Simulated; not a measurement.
# CaO, PBE: a self-consistent calculation at fixed positions

Program: an electronic-structure code (development build), plane waves with its own PAW datasets. The system is an isolated atom, molecule or cluster in a periodic box.

## Input

Lengths are in Å, energies in eV and positions fractional. Keys for the starting density, mixing and convergence are left out.

```yaml
crystal:
  lattice:
    - [12.409818, 0.0, 0.0]
    - [0.0, 12.611635, 0.0]
    - [0.0, 0.0, 11.25555]
  atoms:
    - { symbol: Ca, position: [0.428623289, 0.554616009, 0.498307497], spin: 1.0 }
    - { symbol: O, position: [0.571376711, 0.445383991, 0.501692503], spin: 1.0 }
kpoints:
  mp_grid: { grid: [1, 1, 1], shift: [0.0, 0.0, 0.0] }
magnetization:
  spin_polarized: true
scf:
  occupations: { method: fermi_dirac }
hamiltonian:
  pseudopotentials: { kind: paw }
  xc: pbe
basis:
  ecutwfc: 420
```

## Result

- Free energy: -2380.9270 eV per cell, -1190.4635 eV per atom (its zero depends on the PAW datasets)
- Energy extrapolated to zero smearing: -2380.8738 eV per cell
- Valence electrons: 16
- k-points at the start of the run: 1
- Spin: collinear
- Total spin moment of the cell: about 0.0 μB

Electrons near each atom are the smooth valence density's integral over a sphere (radii in Å: Ca 1.40, O 0.95). The spheres may overlap, only waves up to 11 Å⁻¹ are summed, and the values aren't ionic charges. The spin moments are the program's own, from other spheres that don't overlap.

| Atom | Electrons | Spin moment, μB |
|---|---|---|
| Ca 1 | 8.42 | -0.02 |
| O 2 | 5.35 | 0.24 |

Long-wave Fourier components of the smooth valence density, as its integral over the cell times exp(-iG·r), in electrons:

| h k l | d, Å | Re | Im |
|---|---|---|---|
| 0 1 0 | 12.612 | -14.6 | 0.74 |
| 1 0 0 | 12.410 | -13.9 | -0.94 |
| 0 0 1 | 11.256 | -15.4 | -0.02 |
| 1 1 0 | 8.846 | 14.9 | 0.23 |
| 1 -1 0 | 8.846 | 10.5 | 1.39 |
| 0 1 1 | 8.398 | 14.1 | -0.69 |
| 0 1 -1 | 8.398 | 14.0 | -0.73 |
| 1 0 1 | 8.337 | 13.4 | 0.92 |
| 1 0 -1 | 8.337 | 13.5 | 0.88 |
| 1 1 1 | 6.955 | -14.4 | -0.24 |
| 1 1 -1 | 6.955 | -14.4 | -0.20 |
| 1 -1 1 | 6.955 | -10.1 | -1.36 |
| 1 -1 -1 | 6.955 | -10.3 | -1.33 |
| 0 2 0 | 6.306 | 11.0 | -1.21 |

This state isn't known to be the ground state.
